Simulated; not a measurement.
# Mn2Ga2O6, PBEsol: a self-consistent calculation at fixed positions

Program: an electronic-structure code (development build), plane waves with its own PAW datasets. The cell is a slab in vacuum. It was generated, and needn't be a real material.

## Input

Lengths are in Å, energies in eV and positions fractional. Keys for the starting density, mixing and convergence are left out.

```yaml
crystal:
  lattice:
    - [5.280158, 0.0, 0.0]
    - [2.306975, 4.385417, 0.0]
    - [0.0, 0.0, 20.42012758]
  atoms:
    - { symbol: Mn, position: [0.853756, 0.417749, 0.53589695], spin: 4.5 }
    - { symbol: Mn, position: [0.665896, 0.005062, 0.58374403], spin: 4.5 }
    - { symbol: Ga, position: [0.355502, 0.63128, 0.49621315] }
    - { symbol: Ga, position: [0.548464, 0.068772, 0.43759627] }
    - { symbol: O, position: [0.484806, 0.758573, 0.57028673] }
    - { symbol: O, position: [0.564808, 0.239224, 0.49243814] }
    - { symbol: O, position: [0.67281, 0.637011, 0.44795444] }
    - { symbol: O, position: [0.039034, 0.688968, 0.55137961] }
    - { symbol: O, position: [0.208059, 0.528314, 0.41625597] }
    - { symbol: O, position: [0.17113, 0.107091, 0.47003171] }
kpoints:
  mp_grid: { grid: [4, 4, 1], shift: [0.5, 0.0, 0.0] }
magnetization:
  spin_polarized: true
scf:
  occupations: { method: fermi_dirac }
hamiltonian:
  pseudopotentials: { kind: paw }
  xc: pbesol
efield:
  axis: 3
  dipole_correction: true
basis:
  ecutwfc: 420
```

## Result

- Free energy: -18577.5128 eV per cell, -1857.7513 eV per atom (its zero depends on the PAW datasets)
- Energy extrapolated to zero smearing: -18577.4891 eV per cell
- Valence electrons: 92
- k-points at the start of the run: 8
- Spin: collinear
- Total spin moment of the cell: about -2.0 μB

Electrons near each atom are the smooth valence density's integral over a sphere (radii in Å: Mn 1.40, Ga 1.40, O 0.95). The spheres may overlap, only waves up to 11 Å⁻¹ are summed, and the values aren't ionic charges. The spin moments are the program's own, from other spheres that don't overlap.

| Atom | Electrons | Spin moment, μB |
|---|---|---|
| Mn 1 | 14.47 | 3.11 |
| Mn 2 | 14.44 | -3.48 |
| Ga 3 | 13.72 | 0.00 |
| Ga 4 | 14.19 | 0.00 |
| O 5 | 5.68 | -0.08 |
| O 6 | 6.21 | -0.05 |
| O 7 | 5.61 | -0.02 |
| O 8 | 5.63 | -0.07 |
| O 9 | 5.39 | -0.65 |
| O 10 | 5.52 | -0.25 |

Long-wave Fourier components of the smooth valence density, as its integral over the cell times exp(-iG·r), in electrons:

| h k l | d, Å | Re | Im |
|---|---|---|---|
| 0 0 1 | 20.420 | -85.7 | 3.60 |
| 0 0 2 | 10.210 | 68.6 | -5.99 |
| 0 0 3 | 6.807 | -45.1 | 6.45 |
| 0 0 4 | 5.105 | 21.0 | -4.96 |
| 1 0 0 | 4.673 | -19.0 | 10.4 |
| 1 0 1 | 4.555 | 9.64 | -7.36 |
| 1 0 -1 | 4.555 | 25.1 | -10.8 |
| 0 1 0 | 4.385 | -2.08 | 3.72 |
| 1 1 0 | 4.370 | -6.71 | 6.39 |
| 0 1 1 | 4.288 | 0.23 | -0.39 |
| 0 1 -1 | 4.288 | 6.12 | -5.89 |
| 1 1 1 | 4.274 | 6.03 | -4.34 |
| 1 1 -1 | 4.274 | 4.17 | -4.90 |
| 1 0 2 | 4.249 | 0.45 | 1.50 |

This state isn't known to be the ground state.
